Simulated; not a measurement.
# O3CoHo, LDA with spin-orbit coupling: a self-consistent calculation at fixed positions

Program: an electronic-structure code (development build), plane waves with its own PAW datasets. The cell is a known structure type with other elements put in, at an estimated volume. It was generated, and needn't be a real material.

## Input

Lengths are in Å, energies in eV and positions fractional. Keys for the starting density, mixing and convergence are left out.

```yaml
crystal:
  lattice:
    - [3.682992, 0.0, 0.0]
    - [0.0, 3.682992, 0.0]
    - [0.0, 0.0, 3.682992]
  atoms:
    - { symbol: O, position: [0.5, 0.5, 0.0] }
    - { symbol: O, position: [0.0, 0.5, 0.5] }
    - { symbol: O, position: [0.5, 0.0, 0.5] }
    - { symbol: Co, position: [0.5, 0.5, 0.5], spin: 3, spin_axis: [1.0, 0.0, 0.0] }
    - { symbol: Ho, position: [0.0, 0.0, 0.0], spin: 4, spin_axis: [1.0, 0.0, 0.0] }
kpoints:
  mp_grid: { grid: [5, 5, 5], shift: [0.5, 0.5, 0.5] }
magnetization:
  noncollinear: true
  spin_orbit: true
scf:
  occupations: { method: fermi_dirac }
hamiltonian:
  pseudopotentials: { kind: paw_fr }
  xc: lda
basis:
  ecutwfc: 420
```

## Result

- Free energy: -17844.0545 eV per cell, -3568.8109 eV per atom (its zero depends on the PAW datasets)
- Energy extrapolated to zero smearing: -17843.9113 eV per cell
- Valence electrons: 56
- k-points at the start of the run: 18
- Spin: spinor wavefunctions
- Total spin moment of the cell: about (5.3, 0.0, 0.0) μB

Electrons near each atom are the smooth valence density's integral over a sphere (radii in Å: O 0.95, Co 1.39, Ho 1.40). The spheres may overlap, only waves up to 11 Å⁻¹ are summed, and the values aren't ionic charges. The spin moments are the program's own, under a smooth weight round each atom that overlaps its neighbours', so an atom can show some of a neighbour's spin and they needn't add up to the total.

| Atom | Electrons | Spin moment (x, y, z), μB |
|---|---|---|
| O 1 | 5.73 | 0.29, 0.00, 0.00 |
| O 2 | 5.74 | 0.29, 0.00, 0.00 |
| O 3 | 5.73 | 0.29, 0.00, 0.00 |
| Co 4 | 18.69 | 1.42, 0.00, 0.00 |
| Ho 5 | 18.74 | 3.46, 0.00, 0.00 |

Long-wave Fourier components of the smooth valence density, as its integral over the cell times exp(-iG·r), in electrons:

| h k l | d, Å | Re | Im |
|---|---|---|---|
| 0 0 1 | 3.683 | -3.32 | 0.00 |
| 0 1 0 | 3.683 | -3.32 | 0.00 |
| 1 0 0 | 3.683 | -3.32 | 0.00 |
| 0 1 1 | 2.604 | 19.6 | 0.00 |
| 0 1 -1 | 2.604 | 19.6 | 0.00 |
| 1 0 1 | 2.604 | 19.6 | 0.00 |
| 1 0 -1 | 2.604 | 19.6 | 0.00 |
| 1 1 0 | 2.604 | 19.6 | 0.00 |
| 1 -1 0 | 2.604 | 19.6 | 0.00 |
| 1 1 1 | 2.126 | 9.77 | 0.00 |
| 1 1 -1 | 2.126 | 9.77 | 0.00 |
| 1 -1 1 | 2.126 | 9.77 | 0.00 |
| 1 -1 -1 | 2.126 | 9.77 | 0.00 |
| 0 0 2 | 1.841 | 25.1 | 0.00 |

This state isn't known to be the ground state. An open f shell has many self-consistent states, and a run often ends in a higher one.
